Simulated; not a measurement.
# Rh3U, a composed functional: a self-consistent calculation at fixed positions

Program: an electronic-structure code (development build), plane waves with its own PAW datasets. The cell matches entry 2310190 of the Crystallography Open Database, at 1.007 times its volume per atom.

## Input

Lengths are in Å, energies in eV and positions fractional. Keys for the starting density, mixing and convergence are left out.

```yaml
crystal:
  lattice:
    - [3.99761898, 0.0, 0.0]
    - [0.0, 3.99761898, 0.0]
    - [0.0, 0.0, 3.99761898]
  atoms:
    - { symbol: Rh, position: [0.0, 0.5, 0.5], spin: 1.0 }
    - { symbol: Rh, position: [0.5, 0.0, 0.5], spin: -1.0 }
    - { symbol: Rh, position: [0.5, 0.5, 0.0], spin: 1.0 }
    - { symbol: U, position: [0.0, 0.0, 0.0], spin: -2.0 }
kpoints:
  mp_grid: { grid: [5, 5, 5], shift: [0, 0, 0] }
magnetization:
  spin_polarized: true
scf:
  occupations: { method: fermi_dirac }
hamiltonian:
  pseudopotentials: { kind: paw }
  xc:
    exchange: hjs_pbesol
    correlation: pbesol
    exx: { coeff: 0.152, omega: 0.263 }
basis:
  ecutwfc: 420
```

## Result

- Free energy: -32988.3997 eV per cell, -8247.0999 eV per atom (its zero depends on the PAW datasets)
- Energy extrapolated to zero smearing: -32988.3454 eV per cell
- Valence electrons: 65
- k-points at the start of the run: 18
- Spin: collinear
- Total spin moment of the cell: about 0.2 μB

Electrons near each atom are the smooth valence density's integral over a sphere (radii in Å: Rh 1.40, U 1.40). The spheres may overlap, only waves up to 11 Å⁻¹ are summed, and the values aren't ionic charges. The spin moments are the program's own, from other spheres that don't overlap.

| Atom | Electrons | Spin moment, μB |
|---|---|---|
| Rh 1 | 16.47 | 0.41 |
| Rh 2 | 16.47 | 0.41 |
| Rh 3 | 16.47 | 0.41 |
| U 4 | 11.07 | -0.82 |

Long-wave Fourier components of the smooth valence density, as the integral over the cell of the density times exp(-iG·r), in electrons:

| h k l | d, Å | Re | Im |
|---|---|---|---|
| 0 0 1 | 3.998 | -5.03 | 0.00 |
| 0 1 0 | 3.998 | -5.03 | 0.00 |
| 1 0 0 | 3.998 | -5.03 | 0.00 |
| 0 1 1 | 2.827 | -5.39 | 0.00 |
| 0 1 -1 | 2.827 | -5.39 | 0.00 |
| 1 0 1 | 2.827 | -5.39 | 0.00 |
| 1 0 -1 | 2.827 | -5.39 | 0.00 |
| 1 1 0 | 2.827 | -5.39 | 0.00 |
| 1 -1 0 | 2.827 | -5.39 | 0.00 |
| 1 1 1 | 2.308 | 27.3 | 0.00 |
| 1 1 -1 | 2.308 | 27.3 | 0.00 |
| 1 -1 1 | 2.308 | 27.3 | 0.00 |
| 1 -1 -1 | 2.308 | 27.3 | 0.00 |
| 0 0 2 | 1.999 | 21.7 | 0.00 |

This state isn't known to be the ground state. An open f shell has many self-consistent states, and a run often ends in a higher one.
